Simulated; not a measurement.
# Sn2ZnNa6, HSE06: a self-consistent calculation at fixed positions

Program: an electronic-structure code (development build), plane waves with its own PAW datasets. The cell is strained, with displaced atoms. It was generated, and needn't be a real material.

## Input

Lengths are in Å, energies in eV and positions fractional. Keys for the starting density, mixing and convergence are left out.

```yaml
crystal:
  lattice:
    - [-0.028302, 5.580398, 0.042433]
    - [5.228793, -2.816253, -0.073971]
    - [1.450105, -0.078272, -9.423832]
  atoms:
    - { symbol: Sn, position: [0.145836, 0.298172, 0.746251] }
    - { symbol: Sn, position: [0.855047, 0.718956, 0.246007] }
    - { symbol: Zn, position: [0.993249, 0.006693, 0.998901] }
    - { symbol: Na, position: [0.460381, 0.925839, 0.724226] }
    - { symbol: Na, position: [0.538952, 0.069063, 0.269264] }
    - { symbol: Na, position: [0.283992, 0.574343, 0.082595] }
    - { symbol: Na, position: [0.6992, 0.410097, 0.928584] }
    - { symbol: Na, position: [0.167517, 0.333279, 0.413333] }
    - { symbol: Na, position: [0.807704, 0.654998, 0.583806] }
kpoints:
  mp_grid: { grid: [2, 2, 1], shift: [0, 0, 0] }
magnetization:
  spin_polarized: false
scf:
  occupations: { method: fermi_dirac }
hamiltonian:
  pseudopotentials: { kind: paw }
  xc: hse06
basis:
  ecutwfc: 420
```

## Result

The hybrid ran on the mesh above. Its free energy and density were then corrected to a 4×4×2 mesh, by adding the change that a PBE run showed between the two meshes.

- Free energy: -24296.5312 eV per cell, -2699.6146 eV per atom (its zero depends on the PAW datasets)
- Valence electrons: 94
- k-points at the start of the run: 4
- Spin: not polarised

Electrons near each atom are the smooth valence density's integral over a sphere (radii in Å: Sn 1.40, Zn 1.40, Na 1.40). The spheres may overlap, only waves up to 11 Å⁻¹ are summed, and the values aren't ionic charges.

| Atom | Electrons |
|---|---|
| Sn 1 | 12.22 |
| Sn 2 | 12.24 |
| Zn 3 | 11.12 |
| Na 4 | 8.21 |
| Na 5 | 8.22 |
| Na 6 | 8.24 |
| Na 7 | 8.23 |
| Na 8 | 8.20 |
| Na 9 | 8.20 |

Long-wave Fourier components of the smooth valence density, as its integral over the cell times exp(-iG·r), in electrons:

| h k l | d, Å | Re | Im |
|---|---|---|---|
| 0 0 1 | 9.408 | 9.53 | -0.62 |
| 0 1 0 | 5.146 | -3.15 | -0.86 |
| 1 -1 0 | 4.921 | 13.6 | 2.12 |
| 1 0 0 | 4.890 | 11.6 | 0.66 |
| 0 1 1 | 4.858 | 15.5 | -1.42 |
| 0 0 2 | 4.704 | -10.9 | -2.02 |
| 1 -1 -1 | 4.532 | 8.51 | 0.24 |
| 1 0 1 | 4.457 | 9.95 | -0.28 |
| 0 1 -1 | 4.235 | -7.61 | 0.21 |
| 1 0 -1 | 4.230 | -3.71 | 1.20 |
| 1 -1 1 | 4.207 | -4.58 | -0.49 |
| 0 1 2 | 3.791 | 9.26 | -0.50 |
| 1 -1 -2 | 3.566 | 11.1 | -0.72 |
| 1 0 2 | 3.503 | 10.8 | 2.09 |

This state isn't known to be the ground state.
